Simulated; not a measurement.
# AuKSn, r2SCAN: a self-consistent calculation at fixed positions

Program: an electronic-structure code (development build), plane waves with its own PAW datasets. The cell is a known structure type with other elements put in, at an estimated volume, with no exact symmetry. It was generated, and needn't be a real material.

## Input

Lengths are in Å, energies in eV and positions fractional. Keys for the starting density, mixing and convergence are left out.

```yaml
crystal:
  lattice:
    - [-0.03702753, 3.51969621, 3.49449705]
    - [3.5113073, -0.05140157, 3.50887109]
    - [3.62063571, 3.64339764, -0.16072897]
  atoms:
    - { symbol: Au, position: [0.230648, 0.251684, 0.328397] }
    - { symbol: K, position: [0.497507, 0.505494, 0.501869] }
    - { symbol: Sn, position: [0.038522, 0.040294, 0.971249] }
kpoints:
  mp_grid: { grid: [5, 4, 4], shift: [0.0, 0.5, 0.0] }
magnetization:
  spin_polarized: false
scf:
  occupations: { method: cold, width: 0.0219 }
  lower_state_search: "off"
hamiltonian:
  pseudopotentials: { kind: paw }
  xc: r2scan
basis:
  ecutwfc: 500
```

## Result

- Free energy: -20744.3211 eV per cell, -6914.7737 eV per atom (its zero depends on the PAW datasets)
- Energy extrapolated to zero smearing: -20744.3212 eV per cell
- Valence electrons: 42
- k-points at the start of the run: 40
- Spin: not polarised

Electrons near each atom are the smooth valence density's integral over a sphere (radii in Å: Au 1.40, K 1.40, Sn 1.40). The spheres may overlap, only waves up to 11 Å⁻¹ are summed, and the values aren't ionic charges.

| Atom | Electrons |
|---|---|
| Au 1 | 17.82 |
| K 2 | 7.94 |
| Sn 3 | 12.08 |

Long-wave Fourier components of the smooth valence density, as its integral over the cell times exp(-iG·r), in electrons:

| h k l | d, Å | Re | Im |
|---|---|---|---|
| 0 0 1 | 4.298 | -3.38 | -11.2 |
| 0 1 0 | 4.127 | 3.35 | -16.9 |
| 1 0 0 | 4.106 | 5.30 | -17.0 |
| 1 1 1 | 4.049 | 8.70 | 10.5 |
| 1 0 1 | 3.604 | 2.53 | 4.34 |
| 0 1 1 | 3.582 | 3.28 | 5.54 |
| 1 1 0 | 3.577 | 0.58 | -6.01 |
| 0 1 -1 | 2.602 | 19.7 | 1.69 |
| 1 0 -1 | 2.583 | 19.0 | 3.08 |
| 1 1 2 | 2.564 | 17.6 | -8.81 |
| 1 -1 0 | 2.517 | 20.8 | 1.58 |
| 1 2 1 | 2.482 | 18.7 | -7.60 |
| 2 1 1 | 2.480 | 19.2 | -6.13 |
| 1 0 2 | 2.220 | 8.67 | 6.07 |

This state isn't known to be the ground state.
